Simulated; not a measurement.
# MgRe, PBE with spin-orbit coupling: a self-consistent calculation at fixed positions

Program: an electronic-structure code (development build), plane waves with its own PAW datasets. The cell is a known structure type with other elements put in, at an estimated volume. It was generated, and needn't be a real material.

## Input

Lengths are in Å, energies in eV and positions fractional. Keys for the starting density, mixing and convergence are left out.

```yaml
crystal:
  lattice:
    - [0.0, 2.33886711, 2.33886711]
    - [2.33886711, 0.0, 2.33886711]
    - [2.33886711, 2.33886711, 0.0]
  atoms:
    - { symbol: Mg, position: [0.0, 0.0, 0.0] }
    - { symbol: Re, position: [0.5, 0.5, 0.5], spin: 2, spin_axis: [0.70711, 0.70711, 0.0] }
kpoints:
  mp_grid: { grid: [7, 7, 7], shift: [0.0, 0.0, 0.0] }
magnetization:
  noncollinear: true
  spin_orbit: true
scf:
  occupations: { method: fermi_dirac }
hamiltonian:
  pseudopotentials: { kind: paw_fr }
  xc: pbe
basis:
  ecutwfc: 420
```

## Result

- Free energy: -12813.6346 eV per cell, -6406.8173 eV per atom (its zero depends on the PAW datasets)
- Energy extrapolated to zero smearing: -12813.6233 eV per cell
- Valence electrons: 25
- k-points at the start of the run: 64
- Spin: spinor wavefunctions, with every site's spin moment under 0.01 μB

Electrons near each atom are the smooth valence density's integral over a sphere (radii in Å: Mg 1.40, Re 1.40). The spheres may overlap, only waves up to 11 Å⁻¹ are summed, and the values aren't ionic charges.

| Atom | Electrons |
|---|---|
| Mg 1 | 10.82 |
| Re 2 | 13.94 |

Long-wave Fourier components of the smooth valence density, as its integral over the cell times exp(-iG·r), in electrons:

| h k l | d, Å | Re | Im |
|---|---|---|---|
| 0 0 1 | 2.701 | -0.50 | 0.00 |
| 0 1 0 | 2.701 | -0.50 | 0.00 |
| 1 0 0 | 2.701 | -0.50 | 0.00 |
| 1 1 1 | 2.701 | -0.50 | 0.00 |
| 0 1 1 | 2.339 | 12.2 | 0.00 |
| 1 0 1 | 2.339 | 12.2 | 0.00 |
| 1 1 0 | 2.339 | 12.2 | 0.00 |
| 1 1 2 | 1.654 | 7.97 | 0.00 |
| 1 2 1 | 1.654 | 7.97 | 0.00 |
| 1 -1 0 | 1.654 | 7.97 | 0.00 |
| 2 1 1 | 1.654 | 7.97 | 0.00 |
| 0 1 -1 | 1.654 | 7.97 | 0.00 |
| 1 0 -1 | 1.654 | 7.97 | 0.00 |
| 2 2 1 | 1.410 | 2.36 | 0.00 |

This state isn't known to be the ground state.
